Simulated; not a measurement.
# F14I2, a composed functional: a self-consistent calculation at fixed positions

Program: an electronic-structure code (development build), plane waves with its own PAW datasets. The cell is strained, with displaced atoms. It was generated, and needn't be a real material.

## Input

Lengths are in Å, energies in eV and positions fractional. Keys for the starting density, mixing and convergence are left out.

```yaml
crystal:
  lattice:
    - [-8.614566, 0.093582, -0.103203]
    - [0.083738, -4.432596, 3.010427]
    - [-0.011236, 4.468208, 3.061873]
  atoms:
    - { symbol: F, position: [0.931386, 0.154202, 0.340322] }
    - { symbol: F, position: [0.068627, 0.345478, 0.144419] }
    - { symbol: F, position: [0.569998, 0.658164, 0.830285] }
    - { symbol: F, position: [0.43126, 0.829937, 0.658868] }
    - { symbol: I, position: [0.003691, 0.011219, 0.014045] }
    - { symbol: I, position: [0.496973, 0.50128, 0.496709] }
    - { symbol: F, position: [0.163149, 0.923385, 0.157669] }
    - { symbol: F, position: [0.821129, 0.175226, 0.917989] }
    - { symbol: F, position: [0.328931, 0.42165, 0.657852] }
    - { symbol: F, position: [0.667136, 0.661116, 0.415646] }
    - { symbol: F, position: [0.009847, 0.306474, 0.293038] }
    - { symbol: F, position: [0.500623, 0.806593, 0.802489] }
    - { symbol: F, position: [0.877033, 0.930506, 0.254817] }
    - { symbol: F, position: [0.121548, 0.254725, 0.925852] }
    - { symbol: F, position: [0.613163, 0.43257, 0.758966] }
    - { symbol: F, position: [0.380428, 0.779075, 0.444034] }
kpoints:
  mp_grid: { grid: [2, 4, 4], shift: [0.5, 0.0, 0.0] }
magnetization:
  spin_polarized: false
scf:
  occupations: { method: fermi_dirac }
  lower_state_search: "off"
hamiltonian:
  pseudopotentials: { kind: paw }
  xc: { exchange: b88, correlation: none }
basis:
  ecutwfc: 420
```

## Result

- Free energy: -25973.7129 eV per cell, -1623.3571 eV per atom (its zero depends on the PAW datasets)
- Energy extrapolated to zero smearing: -25973.5975 eV per cell
- Valence electrons: 132
- k-points at the start of the run: 16
- Spin: not polarised

Electrons near each atom are the smooth valence density's integral over a sphere (radii in Å: F 0.96, I 1.40). The spheres may overlap, only waves up to 11 Å⁻¹ are summed, and the values aren't ionic charges.

| Atom | Electrons |
|---|---|
| F 1 | 8.73 |
| F 2 | 9.42 |
| F 3 | 9.15 |
| F 4 | 9.50 |
| I 5 | 18.33 |
| I 6 | 17.73 |
| F 7 | 6.87 |
| F 8 | 6.73 |
| F 9 | 6.83 |
| F 10 | 6.83 |
| F 11 | 9.64 |
| F 12 | 9.92 |
| F 13 | 7.52 |
| F 14 | 7.60 |
| F 15 | 7.56 |
| F 16 | 7.63 |

Long-wave Fourier components of the smooth valence density, as its integral over the cell times exp(-iG·r), in electrons:

| h k l | d, Å | Re | Im |
|---|---|---|---|
| 1 0 0 | 8.611 | -0.51 | -0.86 |
| 0 0 1 | 5.043 | 0.29 | -0.42 |
| 0 1 0 | 4.987 | -0.04 | -1.03 |
| 0 1 -1 | 4.449 | 36.7 | -0.94 |
| 1 -1 0 | 4.377 | 37.2 | 37.3 |
| 1 0 -1 | 4.367 | 38.2 | 38.3 |
| 1 0 1 | 4.337 | 38.9 | -37.5 |
| 2 0 0 | 4.306 | 40.9 | -1.68 |
| 1 1 0 | 4.257 | 36.4 | -37.6 |
| 1 -1 1 | 3.988 | 0.90 | -1.70 |
| 1 1 -1 | 3.918 | -2.97 | -0.89 |
| 2 -1 0 | 3.312 | 3.34 | 15.2 |
| 2 0 -1 | 3.287 | -2.82 | -16.6 |
| 2 0 1 | 3.262 | 2.51 | -18.7 |

This state isn't known to be the ground state.
